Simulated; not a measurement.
# Cs2Y2Cd2Se6, PBE: a self-consistent calculation at fixed positions

Program: an electronic-structure code (development build), plane waves with its own PAW datasets. The cell matches entry 4313788 of the Crystallography Open Database, at 0.980 times its volume per atom.

## Input

Lengths are in Å, energies in eV and positions fractional. Keys for the starting density, mixing and convergence are left out.

```yaml
crystal:
  lattice:
    - [4.209408, 0.0, 0.0]
    - [2.104704, -7.855027, 0.0]
    - [0.0, 0.0, -10.987702]
  atoms:
    - { symbol: Cs, position: [0.74239, 0.51522, 0.75] }
    - { symbol: Cs, position: [0.25761, 0.48478, 0.25] }
    - { symbol: "Y", position: [0.0, 0.0, 0.0] }
    - { symbol: "Y", position: [0.0, 0.0, 0.5] }
    - { symbol: Cd, position: [0.45766, 0.08468, 0.75] }
    - { symbol: Cd, position: [0.54234, 0.91532, 0.25] }
    - { symbol: Se, position: [0.37962, 0.24076, 0.95493] }
    - { symbol: Se, position: [0.62038, 0.75924, 0.45493] }
    - { symbol: Se, position: [0.62038, 0.75924, 0.04507] }
    - { symbol: Se, position: [0.37962, 0.24076, 0.54507] }
    - { symbol: Se, position: [0.05921, 0.88158, 0.75] }
    - { symbol: Se, position: [0.94079, 0.11842, 0.25] }
kpoints:
  mp_grid: { grid: [5, 3, 2], shift: [0.5, 0.5, 0.5] }
magnetization:
  spin_polarized: false
scf:
  occupations: { method: fermi_dirac }
  lower_state_search: "off"
hamiltonian:
  pseudopotentials: { kind: paw }
  xc: pbe
basis:
  ecutwfc: 420
```

## Result

- Free energy: -68378.6422 eV per cell, -5698.2202 eV per atom (its zero depends on the PAW datasets)
- Energy extrapolated to zero smearing: -68378.6422 eV per cell
- Valence electrons: 176
- k-points at the start of the run: 8
- Spin: not polarised

Electrons near each atom are the smooth valence density's integral over a sphere (radii in Å: Cs 1.40, Y 1.40, Cd 1.40, Se 1.40). The spheres may overlap, only waves up to 11 Å⁻¹ are summed, and the values aren't ionic charges.

| Atom | Electrons |
|---|---|
| Cs 1 | 6.70 |
| Cs 2 | 6.70 |
| Y 3 | 8.80 |
| Y 4 | 8.80 |
| Cd 5 | 18.92 |
| Cd 6 | 18.92 |
| Se 7 | 15.09 |
| Se 8 | 15.09 |
| Se 9 | 15.09 |
| Se 10 | 15.09 |
| Se 11 | 15.13 |
| Se 12 | 15.13 |

Long-wave Fourier components of the smooth valence density, as its integral over the cell times exp(-iG·r), in electrons:

| h k l | d, Å | Re | Im |
|---|---|---|---|
| 0 1 0 | 7.855 | 62.0 | 0.00 |
| 0 1 1 | 6.390 | 13.6 | 0.00 |
| 0 1 -1 | 6.390 | -13.6 | 0.00 |
| 0 0 2 | 5.494 | -10.9 | 0.00 |
| 0 1 2 | 4.502 | -19.9 | 0.00 |
| 0 1 -2 | 4.502 | -19.9 | 0.00 |
| 1 0 0 | 4.066 | -30.7 | 0.00 |
| 1 1 0 | 4.066 | -30.7 | 0.00 |
| 0 2 0 | 3.928 | -10.8 | 0.00 |
| 1 0 1 | 3.813 | 18.0 | 0.00 |
| 1 0 -1 | 3.813 | -18.0 | 0.00 |
| 1 1 1 | 3.813 | -18.0 | 0.00 |
| 1 1 -1 | 3.813 | 18.0 | 0.00 |
| 0 2 1 | 3.698 | 5.07 | 0.00 |

This state isn't known to be the ground state.
